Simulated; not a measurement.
# Ca2Co2O8, a composed functional: a self-consistent calculation at fixed positions

Program: an electronic-structure code (development build), plane waves with its own PAW datasets. The cell is a known structure type with other elements put in, at an estimated volume. It was generated, and needn't be a real material.

## Input

Lengths are in Å, energies in eV and positions fractional. Keys for the starting density, mixing and convergence are left out.

```yaml
crystal:
  lattice:
    - [-0.08461968, 0.0, 5.06575908]
    - [4.99288241, 0.0, 0.0]
    - [2.45413086, 5.3399605, 2.53288005]
  atoms:
    - { symbol: Ca, position: [0.3883, 0.6383, 0.2234] }
    - { symbol: Ca, position: [0.6117, 0.3617, 0.7766] }
    - { symbol: Co, position: [0.8784, 0.1284, 0.2432] }
    - { symbol: Co, position: [0.1216, 0.8716, 0.7568] }
    - { symbol: O, position: [0.2485, 0.9425, 0.927] }
    - { symbol: O, position: [0.8245, 0.6305, 0.927] }
    - { symbol: O, position: [0.7515, 0.0575, 0.073] }
    - { symbol: O, position: [0.1755, 0.3695, 0.073] }
    - { symbol: O, position: [0.6062, 0.2822, 0.4356] }
    - { symbol: O, position: [0.9582, 0.7822, 0.4356] }
    - { symbol: O, position: [0.3938, 0.7178, 0.5644] }
    - { symbol: O, position: [0.0418, 0.2178, 0.5644] }
kpoints:
  mp_grid: { grid: [4, 4, 4], shift: [0.5, 0.5, 0.0] }
magnetization:
  spin_polarized: false
scf:
  occupations: { method: fermi_dirac }
  lower_state_search: "off"
hamiltonian:
  pseudopotentials: { kind: paw }
  xc: { exchange: { rpbe: 0.75, rpw86: 0.25 }, correlation: lda }
basis:
  ecutwfc: 420
```

## Result

- Free energy: -18641.5997 eV per cell, -1553.4666 eV per atom (its zero depends on the PAW datasets)
- Energy extrapolated to zero smearing: -18641.4256 eV per cell
- Valence electrons: 102
- k-points at the start of the run: 20
- Spin: not polarised

Electrons near each atom are the smooth valence density's integral over a sphere (radii in Å: Ca 1.40, Co 1.39, O 0.95). The spheres may overlap, only waves up to 11 Å⁻¹ are summed, and the values aren't ionic charges.

| Atom | Electrons |
|---|---|
| Ca 1 | 8.67 |
| Ca 2 | 8.67 |
| Co 3 | 18.89 |
| Co 4 | 18.89 |
| O 5 | 5.78 |
| O 6 | 5.78 |
| O 7 | 5.78 |
| O 8 | 5.78 |
| O 9 | 5.55 |
| O 10 | 5.55 |
| O 11 | 5.55 |
| O 12 | 5.55 |

Long-wave Fourier components of the smooth valence density, as its integral over the cell times exp(-iG·r), in electrons:

| h k l | d, Å | Re | Im |
|---|---|---|---|
| 0 0 1 | 5.340 | 3.28 | 0.00 |
| 1 0 0 | 4.577 | 16.4 | 0.00 |
| 1 0 1 | 4.577 | 16.4 | 0.00 |
| 0 1 0 | 4.522 | 13.0 | 0.00 |
| 0 1 1 | 4.522 | -13.0 | 0.00 |
| 1 -1 1 | 2.977 | 36.7 | 0.00 |
| 1 -1 -1 | 2.977 | -36.7 | 0.00 |
| 1 1 2 | 2.943 | -36.3 | 0.00 |
| 1 1 0 | 2.943 | 36.3 | 0.00 |
| 1 0 2 | 2.913 | -11.5 | 0.00 |
| 1 0 -1 | 2.913 | -11.5 | 0.00 |
| 0 1 2 | 2.898 | -14.8 | 0.00 |
| 0 1 -1 | 2.898 | 14.8 | 0.00 |
| 0 0 2 | 2.670 | -11.5 | 0.00 |

This state isn't known to be the ground state.
